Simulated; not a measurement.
# P2F2Ag2, a composed functional: a self-consistent calculation at fixed positions

Program: an electronic-structure code (development build), plane waves with its own PAW datasets. The cell is a known structure type with other elements put in, then strained and with its atoms displaced. It was generated, and needn't be a real material.

## Input

Lengths are in Å, energies in eV and positions fractional. Keys for the starting density, mixing and convergence are left out.

```yaml
crystal:
  lattice:
    - [3.707198, 0.045158, -0.087853]
    - [-1.814491, 3.348013, 0.064748]
    - [-0.16399, 0.044878, 6.921367]
  atoms:
    - { symbol: P, position: [0.30639, 0.672698, 0.229843] }
    - { symbol: P, position: [0.624534, 0.282852, 0.740425] }
    - { symbol: F, position: [0.931587, 0.945097, 0.968647] }
    - { symbol: F, position: [0.00166, 0.935759, 0.49541] }
    - { symbol: Ag, position: [0.349118, 0.687627, 0.767504] }
    - { symbol: Ag, position: [0.676446, 0.365857, 0.23645] }
kpoints:
  mp_grid: { grid: [6, 5, 3], shift: [0.5, 0.5, 0.0] }
magnetization:
  spin_polarized: false
scf:
  occupations: { method: fermi_dirac }
  lower_state_search: "off"
hamiltonian:
  pseudopotentials: { kind: paw }
  xc: { exchange: rpbe, correlation: pbe }
basis:
  ecutwfc: 420
```

## Result

- Free energy: -18327.0440 eV per cell, -3054.5073 eV per atom (its zero depends on the PAW datasets)
- Energy extrapolated to zero smearing: -18326.9872 eV per cell
- Valence electrons: 62
- k-points at the start of the run: 45
- Spin: not polarised

Electrons near each atom are the smooth valence density's integral over a sphere (radii in Å: P 1.39, F 0.96, Ag 1.40). The spheres may overlap, only waves up to 11 Å⁻¹ are summed, and the values aren't ionic charges.

| Atom | Electrons |
|---|---|
| P 1 | 5.03 |
| P 2 | 5.05 |
| F 3 | 6.64 |
| F 4 | 6.60 |
| Ag 5 | 18.61 |
| Ag 6 | 18.60 |

Long-wave Fourier components of the smooth valence density, as its integral over the cell times exp(-iG·r), in electrons:

| h k l | d, Å | Re | Im |
|---|---|---|---|
| 0 0 1 | 6.915 | 3.50 | 1.07 |
| 0 0 2 | 3.458 | -20.2 | 2.35 |
| 0 1 0 | 3.370 | -4.81 | 6.40 |
| 1 0 0 | 3.279 | -4.88 | 2.94 |
| 1 -1 0 | 3.213 | -3.32 | -3.00 |
| 0 1 1 | 3.045 | -19.5 | 5.36 |
| 0 1 -1 | 3.013 | 16.7 | -4.50 |
| 1 0 -1 | 3.005 | -20.1 | 3.38 |
| 1 -1 -1 | 2.968 | 18.7 | 3.83 |
| 1 0 1 | 2.923 | 16.0 | 0.36 |
| 1 -1 1 | 2.862 | -20.0 | 2.13 |
| 0 1 2 | 2.430 | 15.9 | 4.17 |
| 1 0 -2 | 2.423 | 17.8 | -0.46 |
| 1 -1 -2 | 2.412 | 22.5 | -2.34 |

This state isn't known to be the ground state.
